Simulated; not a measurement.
# Si8Mo4, a composed functional: a self-consistent calculation at fixed positions

Program: an electronic-structure code (development build), plane waves with its own PAW datasets. The cell is a known structure type with other elements put in, then strained and with its atoms displaced. It was generated, and needn't be a real material.

## Input

Lengths are in Å, energies in eV and positions fractional. Keys for the starting density, mixing and convergence are left out.

```yaml
crystal:
  lattice:
    - [5.943096, -0.05256, -0.000487]
    - [-0.028596, 3.288008, -0.020711]
    - [-0.000658, -0.051505, 8.140345]
  atoms:
    - { symbol: Si, position: [0.86244, 0.256723, 0.045052] }
    - { symbol: Si, position: [0.637066, 0.726058, 0.54456] }
    - { symbol: Si, position: [0.366015, 0.260613, 0.450544] }
    - { symbol: Si, position: [0.129254, 0.758834, 0.962565] }
    - { symbol: Mo, position: [0.253242, 0.246665, 0.169947] }
    - { symbol: Mo, position: [0.246428, 0.742153, 0.669259] }
    - { symbol: Mo, position: [0.746085, 0.241916, 0.330218] }
    - { symbol: Mo, position: [0.747829, 0.739283, 0.826277] }
    - { symbol: Si, position: [0.928099, 0.248214, 0.634426] }
    - { symbol: Si, position: [0.568388, 0.737596, 0.124757] }
    - { symbol: Si, position: [0.431136, 0.248833, 0.863553] }
    - { symbol: Si, position: [0.055797, 0.746827, 0.359387] }
kpoints:
  mp_grid: { grid: [3, 6, 3], shift: [0.5, 0.5, 0.0] }
magnetization:
  spin_polarized: false
scf:
  occupations: { method: fermi_dirac }
  lower_state_search: "off"
hamiltonian:
  pseudopotentials: { kind: paw }
  xc:
    exchange: { pbe: { weight: 1.0, kappa: 0.891, mu: 0.1442 } }
    correlation: pbe
basis:
  ecutwfc: 420
```

## Result

- Free energy: -24612.7847 eV per cell, -2051.0654 eV per atom (its zero depends on the PAW datasets)
- Energy extrapolated to zero smearing: -24612.7706 eV per cell
- Valence electrons: 88
- k-points at the start of the run: 27
- Spin: not polarised

Electrons near each atom are the smooth valence density's integral over a sphere (radii in Å: Si 1.40, Mo 1.40). The spheres may overlap, only waves up to 11 Å⁻¹ are summed, and the values aren't ionic charges.

| Atom | Electrons |
|---|---|
| Si 1 | 4.12 |
| Si 2 | 4.16 |
| Si 3 | 4.09 |
| Si 4 | 4.10 |
| Mo 5 | 13.25 |
| Mo 6 | 13.14 |
| Mo 7 | 13.26 |
| Mo 8 | 13.25 |
| Si 9 | 3.88 |
| Si 10 | 3.86 |
| Si 11 | 3.83 |
| Si 12 | 3.82 |

Long-wave Fourier components of the smooth valence density, as its integral over the cell times exp(-iG·r), in electrons:

| h k l | d, Å | Re | Im |
|---|---|---|---|
| 0 0 1 | 8.140 | -0.06 | -0.04 |
| 1 0 0 | 5.942 | -0.32 | 0.39 |
| 1 0 -1 | 4.800 | 0.41 | -0.60 |
| 1 0 1 | 4.799 | -0.08 | -0.03 |
| 0 0 2 | 4.070 | -15.8 | -0.40 |
| 1 0 -2 | 3.358 | 24.6 | 0.11 |
| 1 0 2 | 3.357 | -24.5 | -0.59 |
| 0 1 0 | 3.287 | -0.80 | -0.06 |
| 0 1 -1 | 3.062 | 25.8 | 1.14 |
| 0 1 1 | 3.035 | -25.5 | -1.30 |
| 2 0 0 | 2.971 | -28.4 | -0.47 |
| 1 -1 0 | 2.898 | 0.28 | -0.58 |
| 1 1 0 | 2.855 | 0.12 | 0.40 |
| 2 0 -1 | 2.791 | 0.77 | 0.35 |

This state isn't known to be the ground state.
